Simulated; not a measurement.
# Cu2Co2P4O14Pb, r2SCAN +U: a self-consistent calculation at fixed positions

Program: an electronic-structure code (development build), plane waves with its own PAW datasets. The cell is a crystal's, with a point defect. It was generated, and needn't be a real material.

## Input

Lengths are in Å, energies in eV and positions fractional. Keys for the starting density, mixing and convergence are left out.

```yaml
crystal:
  lattice:
    - [3.620217, -8.826871, 0.11687]
    - [2.77984, 2.154926, 4.223147]
    - [-2.682141, -2.240331, 4.22008]
  atoms:
    - { symbol: Cu, position: [0.36302, 0.901604, 0.558737], spin: 1.0 }
    - { symbol: Cu, position: [0.858843, 0.92762, 0.544601], spin: 1.0 }
    - { symbol: Co, position: [0.371535, 0.282438, 0.90153], spin: 3.0 }
    - { symbol: Co, position: [0.873624, 0.277656, 0.918831], spin: 3.0 }
    - { symbol: P, position: [0.153142, 0.394298, 0.458155], spin: 0.0 }
    - { symbol: P, position: [0.662491, 0.43734, 0.424279], spin: 0.0 }
    - { symbol: P, position: [0.063897, 0.805007, 0.041222], spin: 0.0 }
    - { symbol: P, position: [0.570639, 0.822491, 0.026674], spin: 0.0 }
    - { symbol: O, position: [0.006323, 0.249782, 0.616625], spin: 0.0 }
    - { symbol: O, position: [0.508736, 0.250189, 0.613934], spin: 0.0 }
    - { symbol: O, position: [0.241144, 0.292429, 0.232283], spin: 0.0 }
    - { symbol: O, position: [0.733785, 0.231011, 0.264257], spin: 0.0 }
    - { symbol: O, position: [0.267731, 0.515367, 0.582314], spin: 0.0 }
    - { symbol: O, position: [0.758614, 0.525744, 0.609962], spin: 0.0 }
    - { symbol: O, position: [0.105073, 0.507868, 0.136366], spin: 0.0 }
    - { symbol: O, position: [0.60938, 0.528098, 0.178057], spin: 0.0 }
    - { symbol: O, position: [0.22182, 0.002051, 0.863945], spin: 0.0 }
    - { symbol: O, position: [0.721971, 0.002356, 0.825013], spin: 0.0 }
    - { symbol: O, position: [0.47158, 0.666161, 0.887541], spin: 0.0 }
    - { symbol: O, position: [0.978031, 0.664054, 0.882703], spin: 0.0 }
    - { symbol: O, position: [0.464013, 0.996723, 0.142129], spin: 0.0 }
    - { symbol: O, position: [0.962174, 0.953919, 0.155369], spin: 0.0 }
    - { symbol: Pb, position: [0.902718, 0.549069, 0.340499], spin: 0.0 }
kpoints:
  mp_grid: { grid: [2, 4, 4], shift: [0.5, 0.0, 0.5] }
magnetization:
  spin_polarized: true
scf:
  occupations: { method: fermi_dirac, width: 0.0552 }
hamiltonian:
  pseudopotentials: { kind: paw }
  xc: r2scan
  hubbard:
    projectors: all-electron-ortho-atomic
    sites:
      - { species: Co, l: d, u_eff: 2.29 }
      - { species: Cu, l: d, u_eff: 4.9 }
      - { species: O, l: p, u_eff: 5.29 }
basis:
  ecutwfc: 500
```

## Result

- Free energy: -46395.3017 eV per cell, -2017.1870 eV per atom (its zero depends on the PAW datasets)
- Energy extrapolated to zero smearing: -46395.2745 eV per cell
- Valence electrons: 190
- k-points at the start of the run: 16
- Spin: collinear
- Total spin moment of the cell: about 6.0 μB

Electrons near each atom are the smooth valence density's integral over a sphere (radii in Å: Cu 1.40, Co 1.39, P 1.39, O 0.95, Pb 1.40). The spheres may overlap, only waves up to 11 Å⁻¹ are summed, and the values aren't ionic charges. The spin moments are the program's own, from other spheres that don't overlap.

| Atom | Electrons | Spin moment, μB |
|---|---|---|
| Cu 1 | 18.12 | 0.25 |
| Cu 2 | 18.60 | 0.01 |
| Co 3 | 16.40 | 2.57 |
| Co 4 | 16.26 | 2.57 |
| P 5 | 8.43 | 0.00 |
| P 6 | 8.43 | -0.02 |
| P 7 | 9.05 | 0.00 |
| P 8 | 7.37 | 0.00 |
| O 9 | 6.06 | 0.02 |
| O 10 | 5.86 | 0.04 |
| O 11 | 5.93 | 0.04 |
| O 12 | 5.85 | -0.04 |
| O 13 | 5.90 | 0.01 |
| O 14 | 6.14 | -0.05 |
| O 15 | 5.86 | 0.09 |
| O 16 | 5.94 | -0.05 |
| O 17 | 5.83 | 0.03 |
| O 18 | 5.87 | 0.03 |
| O 19 | 5.91 | 0.02 |
| O 20 | 6.01 | 0.02 |
| O 21 | 5.80 | 0.01 |
| O 22 | 6.07 | 0.02 |
| Pb 23 | 13.37 | 0.00 |

Long-wave Fourier components of the smooth valence density, as its integral over the cell times exp(-iG·r), in electrons:

| h k l | d, Å | Re | Im |
|---|---|---|---|
| 1 0 0 | 9.144 | 9.84 | 7.65 |
| 0 1 0 | 5.286 | 4.07 | -14.1 |
| 0 0 1 | 5.230 | -2.76 | 15.1 |
| 1 0 1 | 5.094 | 3.84 | -14.8 |
| 1 -1 0 | 5.050 | -6.26 | -4.02 |
| 2 0 0 | 4.572 | -0.17 | 55.1 |
| 0 1 1 | 4.220 | -5.41 | -3.37 |
| 1 1 0 | 4.215 | -8.45 | -0.04 |
| 1 0 -1 | 4.134 | -8.68 | 2.56 |
| 2 0 1 | 3.940 | -8.09 | -18.0 |
| 2 -1 0 | 3.876 | -5.91 | 11.8 |
| 1 1 1 | 3.873 | 0.95 | 7.87 |
| 1 -1 -1 | 3.792 | 8.20 | -2.67 |
| 1 -1 1 | 3.492 | -4.03 | 3.44 |

This state isn't known to be the ground state.
